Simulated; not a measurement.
# Cl4Mg2, a composed functional: a self-consistent calculation at fixed positions

Program: an electronic-structure code (development build), plane waves with its own PAW datasets. The cell is strained, with displaced atoms. It was generated, and needn't be a real material.

## Input

Lengths are in Å, energies in eV and positions fractional. Keys for the starting density, mixing and convergence are left out.

```yaml
crystal:
  lattice:
    - [5.206302, 2.975303, 0.018248]
    - [-1.769064, 3.033553, -0.05542]
    - [1.795509, 0.922084, 5.736984]
  atoms:
    - { symbol: Cl, position: [0.227904, 0.486275, 0.812561] }
    - { symbol: Cl, position: [0.725846, 0.004742, 0.821764] }
    - { symbol: Cl, position: [0.269526, 0.005552, 0.181721] }
    - { symbol: Cl, position: [0.772338, 0.501009, 0.176163] }
    - { symbol: Mg, position: [0.000641, 0.000988, 0.003472] }
    - { symbol: Mg, position: [0.500056, 0.492439, 0.002849] }
kpoints:
  mp_grid: { grid: [3, 5, 3], shift: [0.5, 0.5, 0.0] }
magnetization:
  spin_polarized: false
scf:
  occupations: { method: fermi_dirac, width: 0.044 }
  lower_state_search: "off"
hamiltonian:
  pseudopotentials: { kind: paw }
  xc: { exchange: { rpbe: 0.57, b88: 0.43 }, correlation: pbesol }
basis:
  ecutwfc: 420
```

## Result

- Free energy: -8208.9194 eV per cell, -1368.1532 eV per atom (its zero depends on the PAW datasets)
- Energy extrapolated to zero smearing: -8208.9194 eV per cell
- Valence electrons: 48
- k-points at the start of the run: 23
- Spin: not polarised

Electrons near each atom are the smooth valence density's integral over a sphere (radii in Å: Cl 1.28, Mg 1.40). The spheres may overlap, only waves up to 11 Å⁻¹ are summed, and the values aren't ionic charges.

| Atom | Electrons |
|---|---|
| Cl 1 | 6.46 |
| Cl 2 | 6.48 |
| Cl 3 | 6.48 |
| Cl 4 | 6.50 |
| Mg 5 | 9.93 |
| Mg 6 | 9.92 |

Long-wave Fourier components of the smooth valence density, as its integral over the cell times exp(-iG·r), in electrons:

| h k l | d, Å | Re | Im |
|---|---|---|---|
| 0 0 1 | 5.729 | 27.3 | -0.21 |
| 1 0 0 | 5.651 | 0.03 | -0.05 |
| 1 0 1 | 4.931 | 0.04 | 0.26 |
| 0 1 0 | 3.510 | 0.02 | -1.04 |
| 1 0 -1 | 3.483 | -0.04 | 0.44 |
| 0 1 -1 | 3.036 | -0.20 | -0.46 |
| 1 0 2 | 2.990 | -0.15 | 0.28 |
| 1 1 0 | 2.985 | 11.8 | 0.22 |
| 1 -1 0 | 2.979 | 12.5 | -0.35 |
| 2 0 1 | 2.956 | 11.8 | -0.40 |
| 0 1 1 | 2.952 | 0.36 | -0.75 |
| 1 -1 1 | 2.894 | 1.03 | -0.81 |
| 0 0 2 | 2.864 | 5.67 | -0.77 |
| 1 1 1 | 2.826 | 1.21 | -0.31 |

This state isn't known to be the ground state.
